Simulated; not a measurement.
# Cd8Mo4P8, PBE: a self-consistent calculation at fixed positions

Program: an electronic-structure code (development build), plane waves with its own PAW datasets. The cell is a slab in vacuum. It was generated, and needn't be a real material.

## Input

Lengths are in Å, energies in eV and positions fractional. Keys for the starting density, mixing and convergence are left out.

```yaml
crystal:
  lattice:
    - [4.097356, 0.0, 0.0]
    - [1.949165, 3.510384, 0.0]
    - [0.0, 0.0, 40.23499356]
  atoms:
    - { symbol: Cd, position: [0.295946, 0.366326, 0.18833956] }
    - { symbol: Cd, position: [0.262731, 0.457978, 0.35856653] }
    - { symbol: Cd, position: [0.286518, 0.366486, 0.52472094] }
    - { symbol: Cd, position: [0.255509, 0.39577, 0.69573465] }
    - { symbol: Cd, position: [0.686364, 0.683607, 0.30605938] }
    - { symbol: Cd, position: [0.700069, 0.646992, 0.47438928] }
    - { symbol: Cd, position: [0.606942, 0.70119, 0.6471519] }
    - { symbol: Cd, position: [0.706114, 0.69785, 0.81166044] }
    - { symbol: Mo, position: [0.995978, 0.946366, 0.25604787] }
    - { symbol: Mo, position: [0.057726, 0.987324, 0.42904549] }
    - { symbol: Mo, position: [0.87045, 0.134931, 0.58436164] }
    - { symbol: Mo, position: [0.952318, 0.038437, 0.76341231] }
    - { symbol: P, position: [0.288929, 0.37907, 0.28912975] }
    - { symbol: P, position: [0.278203, 0.268354, 0.46066626] }
    - { symbol: P, position: [0.198088, 0.47431, 0.63178555] }
    - { symbol: P, position: [0.317398, 0.424684, 0.79503818] }
    - { symbol: P, position: [0.780719, 0.701065, 0.21212347] }
    - { symbol: P, position: [0.536554, 0.646667, 0.38373746] }
    - { symbol: P, position: [0.546638, 0.764197, 0.55057049] }
    - { symbol: P, position: [0.608158, 0.863665, 0.71131131] }
kpoints:
  mp_grid: { grid: [5, 5, 1], shift: [0.5, 0.0, 0.0] }
magnetization:
  spin_polarized: false
scf:
  occupations: { method: fermi_dirac }
hamiltonian:
  pseudopotentials: { kind: paw }
  xc: pbe
basis:
  ecutwfc: 420
```

## Result

- Free energy: -91886.5046 eV per cell, -4594.3252 eV per atom (its zero depends on the PAW datasets)
- Energy extrapolated to zero smearing: -91886.1825 eV per cell
- Valence electrons: 256
- k-points at the start of the run: 13
- Spin: not polarised

Electrons near each atom are the smooth valence density's integral over a sphere (radii in Å: Cd 1.40, Mo 1.40, P 1.39). The spheres may overlap, only waves up to 11 Å⁻¹ are summed, and the values aren't ionic charges.

| Atom | Electrons |
|---|---|
| Cd 1 | 18.97 |
| Cd 2 | 19.25 |
| Cd 3 | 18.94 |
| Cd 4 | 19.29 |
| Cd 5 | 19.04 |
| Cd 6 | 19.20 |
| Cd 7 | 19.12 |
| Cd 8 | 18.99 |
| Mo 9 | 12.53 |
| Mo 10 | 12.67 |
| Mo 11 | 12.25 |
| Mo 12 | 12.38 |
| P 13 | 4.90 |
| P 14 | 5.36 |
| P 15 | 4.83 |
| P 16 | 4.83 |
| P 17 | 4.90 |
| P 18 | 5.38 |
| P 19 | 4.64 |
| P 20 | 5.13 |

Long-wave Fourier components of the smooth valence density, as its integral over the cell times exp(-iG·r), in electrons:

| h k l | d, Å | Re | Im |
|---|---|---|---|
| 0 0 1 | 40.235 | -103 | 2.03 |
| 0 0 2 | 20.117 | -51.3 | 2.75 |
| 0 0 3 | 13.412 | -6.09 | -1.96 |
| 0 0 4 | 10.059 | 25.3 | -1.27 |
| 0 0 5 | 8.047 | 5.22 | -7.05 |
| 0 0 6 | 6.706 | 39.9 | 12.1 |
| 0 0 7 | 5.748 | -25.9 | 0.35 |
| 0 0 8 | 5.029 | -36.3 | -6.85 |
| 0 0 9 | 4.471 | 2.95 | -6.86 |
| 0 0 10 | 4.024 | 15.6 | 13.8 |
| 0 0 11 | 3.658 | 33.7 | 0.83 |
| 1 0 0 | 3.582 | -10.6 | -5.03 |
| 1 0 1 | 3.568 | -12.6 | -0.29 |
| 1 0 -1 | 3.568 | 25.6 | 10.1 |

This state isn't known to be the ground state.
